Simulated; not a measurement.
# Sn4Pd4, a composed functional: a self-consistent calculation at fixed positions

Program: an electronic-structure code (development build), plane waves with its own PAW datasets. The cell is strained, with displaced atoms. It was generated, and needn't be a real material.

## Input

Lengths are in Å, energies in eV and positions fractional. Keys for the starting density, mixing and convergence are left out.

```yaml
crystal:
  lattice:
    - [5.950027, 0.13288, 0.054579]
    - [0.081286, 3.746604, 0.031453]
    - [0.052936, 0.049868, 6.156144]
  atoms:
    - { symbol: Sn, position: [0.583892, 0.244142, 0.180296] }
    - { symbol: Sn, position: [0.914765, 0.234356, 0.684932] }
    - { symbol: Sn, position: [0.089478, 0.753345, 0.316499] }
    - { symbol: Sn, position: [0.417592, 0.733353, 0.832207] }
    - { symbol: Pd, position: [0.186758, 0.250551, 0.013726] }
    - { symbol: Pd, position: [0.321692, 0.241419, 0.509886] }
    - { symbol: Pd, position: [0.675356, 0.751029, 0.496296] }
    - { symbol: Pd, position: [0.821661, 0.752105, 0.990369] }
kpoints:
  mp_grid: { grid: [2, 3, 2], shift: [0, 0, 0] }
magnetization:
  spin_polarized: false
scf:
  occupations: { method: fermi_dirac, width: 0.0158 }
hamiltonian:
  pseudopotentials: { kind: paw }
  xc:
    exchange: hjs_pbesol
    correlation: pbesol
    exx: { coeff: 0.247, omega: 0.198 }
basis:
  ecutwfc: 420
```

## Result

The hybrid ran on the mesh above. Its free energy and density were then corrected to a 3×5×3 mesh, by adding the change that a PBEsol run showed between the two meshes.

- Free energy: -51607.4425 eV per cell, -6450.9303 eV per atom (its zero depends on the PAW datasets)
- Valence electrons: 128
- k-points at the start of the run: 8
- Spin: not polarised

Electrons near each atom are the smooth valence density's integral over a sphere (radii in Å: Sn 1.40, Pd 1.40). The spheres may overlap, only waves up to 11 Å⁻¹ are summed, and the values aren't ionic charges.

| Atom | Electrons |
|---|---|
| Sn 1 | 12.52 |
| Sn 2 | 12.46 |
| Sn 3 | 12.47 |
| Sn 4 | 12.52 |
| Pd 5 | 17.71 |
| Pd 6 | 17.65 |
| Pd 7 | 17.64 |
| Pd 8 | 17.68 |

Long-wave Fourier components of the smooth valence density, as its integral over the cell times exp(-iG·r), in electrons:

| h k l | d, Å | Re | Im |
|---|---|---|---|
| 0 0 1 | 6.155 | 1.30 | -0.17 |
| 1 0 0 | 5.945 | -1.37 | -0.65 |
| 1 0 1 | 4.313 | 7.68 | -0.27 |
| 1 0 -1 | 4.240 | 10.7 | -0.47 |
| 0 1 0 | 3.744 | 1.45 | 0.02 |
| 1 1 0 | 3.232 | -26.0 | 0.91 |
| 0 1 1 | 3.221 | -1.60 | 0.07 |
| 0 1 -1 | 3.176 | -1.04 | 0.87 |
| 1 -1 0 | 3.107 | 27.4 | 0.31 |
| 0 0 2 | 3.077 | 26.5 | -0.67 |
| 2 0 0 | 2.973 | -14.0 | 0.28 |
| 1 1 1 | 2.889 | 22.8 | 1.89 |
| 1 1 -1 | 2.835 | -21.9 | 0.24 |
| 1 -1 -1 | 2.778 | 23.3 | -1.22 |

This state isn't known to be the ground state.
